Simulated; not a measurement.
# Ta2ZrV3, PBE: a self-consistent calculation at fixed positions

Program: an electronic-structure code (development build), plane waves with its own PAW datasets. The cell is a crystal's, with a point defect. It was generated, and needn't be a real material.

## Input

Lengths are in Å, energies in eV and positions fractional. Keys for the starting density, mixing and convergence are left out.

```yaml
crystal:
  lattice:
    - [0.028667, 3.62177, 3.648431]
    - [3.694481, -0.013428, 3.690525]
    - [3.68492, 3.654304, -0.003867]
  atoms:
    - { symbol: Ta, position: [0.004124, 0.985451, 0.008471] }
    - { symbol: Ta, position: [0.248884, 0.247941, 0.261778] }
    - { symbol: Zr, position: [0.626812, 0.614231, 0.629363] }
    - { symbol: V, position: [0.130608, 0.633137, 0.619056] }
    - { symbol: V, position: [0.635051, 0.622424, 0.109289] }
    - { symbol: V, position: [0.623832, 0.127228, 0.630527] }
kpoints:
  mp_grid: { grid: [4, 4, 4], shift: [0.0, 0.0, 0.5] }
magnetization:
  spin_polarized: false
scf:
  occupations: { method: fermi_dirac }
  lower_state_search: "off"
hamiltonian:
  pseudopotentials: { kind: paw }
  xc: pbe
basis:
  ecutwfc: 420
```

## Result

- Free energy: -32784.7623 eV per cell, -5464.1270 eV per atom (its zero depends on the PAW datasets)
- Energy extrapolated to zero smearing: -32784.6347 eV per cell
- Valence electrons: 77
- k-points at the start of the run: 32
- Spin: not polarised

Electrons near each atom are the smooth valence density's integral over a sphere (radii in Å: Ta 1.40, Zr 1.40, V 1.40). The spheres may overlap, only waves up to 11 Å⁻¹ are summed, and the values aren't ionic charges.

| Atom | Electrons |
|---|---|
| Ta 1 | 11.06 |
| Ta 2 | 11.06 |
| Zr 3 | 10.72 |
| V 4 | 12.54 |
| V 5 | 12.52 |
| V 6 | 12.50 |

Long-wave Fourier components of the smooth valence density, as its integral over the cell times exp(-iG·r), in electrons:

| h k l | d, Å | Re | Im |
|---|---|---|---|
| 0 1 0 | 4.255 | -4.20 | 4.63 |
| 0 0 1 | 4.241 | -3.90 | 4.48 |
| 1 1 1 | 4.235 | -6.80 | -6.29 |
| 1 0 0 | 4.191 | -3.75 | 4.01 |
| 0 1 1 | 3.675 | -0.46 | 2.89 |
| 1 1 0 | 3.671 | 0.83 | 2.52 |
| 1 0 1 | 3.644 | -0.92 | 2.08 |
| 1 2 1 | 2.611 | 13.2 | 0.03 |
| 0 1 -1 | 2.603 | 8.23 | 1.52 |
| 1 1 2 | 2.595 | 13.2 | -2.66 |
| 1 0 -1 | 2.584 | 8.28 | 2.69 |
| 1 -1 0 | 2.581 | 8.11 | -1.90 |
| 2 1 1 | 2.570 | 13.0 | -0.12 |
| 1 2 0 | 2.225 | 10.5 | 12.8 |

This state isn't known to be the ground state.
